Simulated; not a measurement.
# Bi2IO4Tm, PBE: a self-consistent calculation at fixed positions

Program: an electronic-structure code (development build), plane waves with its own PAW datasets. The cell is a known structure type with other elements put in, then strained and with its atoms displaced. It was generated, and needn't be a real material.

## Input

Lengths are in Å, energies in eV and positions fractional. Keys for the starting density, mixing and convergence are left out.

```yaml
crystal:
  lattice:
    - [3.943751, 0.084504, -0.046711]
    - [0.084504, 3.867214, -0.06045]
    - [-0.115158, -0.14903, 9.753431]
  atoms:
    - { symbol: Bi, position: [0.501309, 0.548284, 0.750635] }
    - { symbol: Bi, position: [0.51881, 0.485407, 0.26285] }
    - { symbol: I, position: [0.017075, 0.017582, 0.475095] }
    - { symbol: O, position: [0.545711, 0.98891, 0.843209] }
    - { symbol: O, position: [0.985812, 0.479123, 0.862714] }
    - { symbol: O, position: [0.49516, 0.991615, 0.146374] }
    - { symbol: O, position: [0.006963, 0.500696, 0.134077] }
    - { symbol: Tm, position: [0.034911, 0.001548, 0.995298] }
kpoints:
  mp_grid: { grid: [5, 5, 2], shift: [0.0, 0.0, 0.5] }
magnetization:
  spin_polarized: false
scf:
  occupations: { method: fermi_dirac }
  lower_state_search: "off"
hamiltonian:
  pseudopotentials: { kind: paw }
  xc: pbe
basis:
  ecutwfc: 420
```

## Result

- Free energy: -47489.8944 eV per cell, -5936.2368 eV per atom (its zero depends on the PAW datasets)
- Energy extrapolated to zero smearing: -47489.6612 eV per cell
- Valence electrons: 94
- k-points at the start of the run: 25
- Spin: not polarised

Electrons near each atom are the smooth valence density's integral over a sphere (radii in Å: Bi 1.40, I 1.40, O 0.95, Tm 1.40). The spheres may overlap, only waves up to 11 Å⁻¹ are summed, and the values aren't ionic charges.

| Atom | Electrons |
|---|---|
| Bi 1 | 12.98 |
| Bi 2 | 12.69 |
| I 3 | 15.13 |
| O 4 | 5.78 |
| O 5 | 5.68 |
| O 6 | 5.66 |
| O 7 | 5.62 |
| Tm 8 | 20.85 |

Long-wave Fourier components of the smooth valence density, as its integral over the cell times exp(-iG·r), in electrons:

| h k l | d, Å | Re | Im |
|---|---|---|---|
| 0 0 1 | 9.748 | 19.5 | -1.55 |
| 0 0 2 | 4.874 | 4.94 | 6.94 |
| 1 0 0 | 3.940 | 10.3 | -2.45 |
| 0 1 0 | 3.863 | 10.9 | 0.43 |
| 1 0 -1 | 3.682 | 7.97 | -0.37 |
| 0 1 -1 | 3.629 | 9.16 | 1.97 |
| 1 0 1 | 3.625 | 6.25 | -3.15 |
| 0 1 1 | 3.555 | 2.60 | 0.33 |
| 0 0 3 | 3.249 | -8.27 | -4.87 |
| 1 0 -2 | 3.099 | 44.8 | -9.14 |
| 0 1 -2 | 3.073 | 38.5 | -5.61 |
| 1 0 2 | 3.031 | 40.9 | -2.86 |
| 0 1 2 | 2.984 | 39.5 | -0.28 |
| 1 1 0 | 2.819 | 21.2 | -8.08 |

This state isn't known to be the ground state.
